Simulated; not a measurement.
# Ca4I2P2, r2SCAN: a self-consistent calculation at fixed positions

Program: an electronic-structure code (development build), plane waves with its own PAW datasets. The cell is a slab in vacuum. It was generated, and needn't be a real material.

## Input

Lengths are in Å, energies in eV and positions fractional. Keys for the starting density, mixing and convergence are left out.

```yaml
crystal:
  lattice:
    - [4.257349, 0.0, 0.0]
    - [-2.065309, 3.641142, 0.0]
    - [0.0, 0.0, 23.72279]
  atoms:
    - { symbol: Ca, position: [0.202799, 0.797225, 0.02777] }
    - { symbol: Ca, position: [0.836773, 0.109255, 0.334611] }
    - { symbol: Ca, position: [0.532363, 0.464108, 0.220416] }
    - { symbol: Ca, position: [0.176902, 0.787515, 0.528742] }
    - { symbol: I, position: [0.850379, 0.127236, 0.126428] }
    - { symbol: I, position: [0.52491, 0.46602, 0.432955] }
    - { symbol: P, position: [0.198849, 0.790133, 0.278082] }
    - { symbol: P, position: [0.868393, 0.131249, 0.584093] }
kpoints:
  mp_grid: { grid: [5, 5, 1], shift: [0.0, 0.0, 0.0] }
magnetization:
  spin_polarized: false
scf:
  occupations: { method: methfessel_paxton, width: 0.0213 }
  lower_state_search: "off"
hamiltonian:
  pseudopotentials: { kind: paw }
  xc: r2scan
basis:
  ecutwfc: 500
```

## Result

- Free energy: -23868.6910 eV per cell, -2983.5864 eV per atom (its zero depends on the PAW datasets)
- Energy extrapolated to zero smearing: -23868.6908 eV per cell
- Valence electrons: 84
- k-points at the start of the run: 13
- Spin: not polarised

Electrons near each atom are the smooth valence density's integral over a sphere (radii in Å: Ca 1.40, I 1.40, P 1.39). The spheres may overlap, only waves up to 11 Å⁻¹ are summed, and the values aren't ionic charges.

| Atom | Electrons |
|---|---|
| Ca 1 | 8.25 |
| Ca 2 | 8.46 |
| Ca 3 | 8.48 |
| Ca 4 | 8.46 |
| I 5 | 15.17 |
| I 6 | 15.17 |
| P 7 | 4.65 |
| P 8 | 4.15 |

Long-wave Fourier components of the smooth valence density, as the integral over the cell of the density times exp(-iG·r), in electrons:

| h k l | d, Å | Re | Im |
|---|---|---|---|
| 0 0 1 | 23.723 | -11.9 | -39.3 |
| 0 0 2 | 11.861 | 12.6 | -8.39 |
| 0 0 3 | 7.908 | -9.34 | -9.73 |
| 0 0 4 | 5.931 | -0.98 | -3.08 |
| 0 0 5 | 4.745 | 0.60 | -0.10 |
| 0 0 6 | 3.954 | -3.38 | 3.79 |
| 1 0 0 | 3.703 | -0.41 | 5.72 |
| 1 0 1 | 3.659 | 20.0 | 4.35 |
| 1 0 -1 | 3.659 | -0.12 | -2.32 |
| 1 -1 0 | 3.647 | 1.38 | 4.46 |
| 0 1 0 | 3.641 | 1.07 | -3.45 |
| 1 -1 1 | 3.605 | -2.67 | 1.07 |
| 1 -1 -1 | 3.605 | -16.2 | 12.7 |
| 0 1 1 | 3.599 | 2.70 | -0.09 |

This state isn't known to be the ground state.
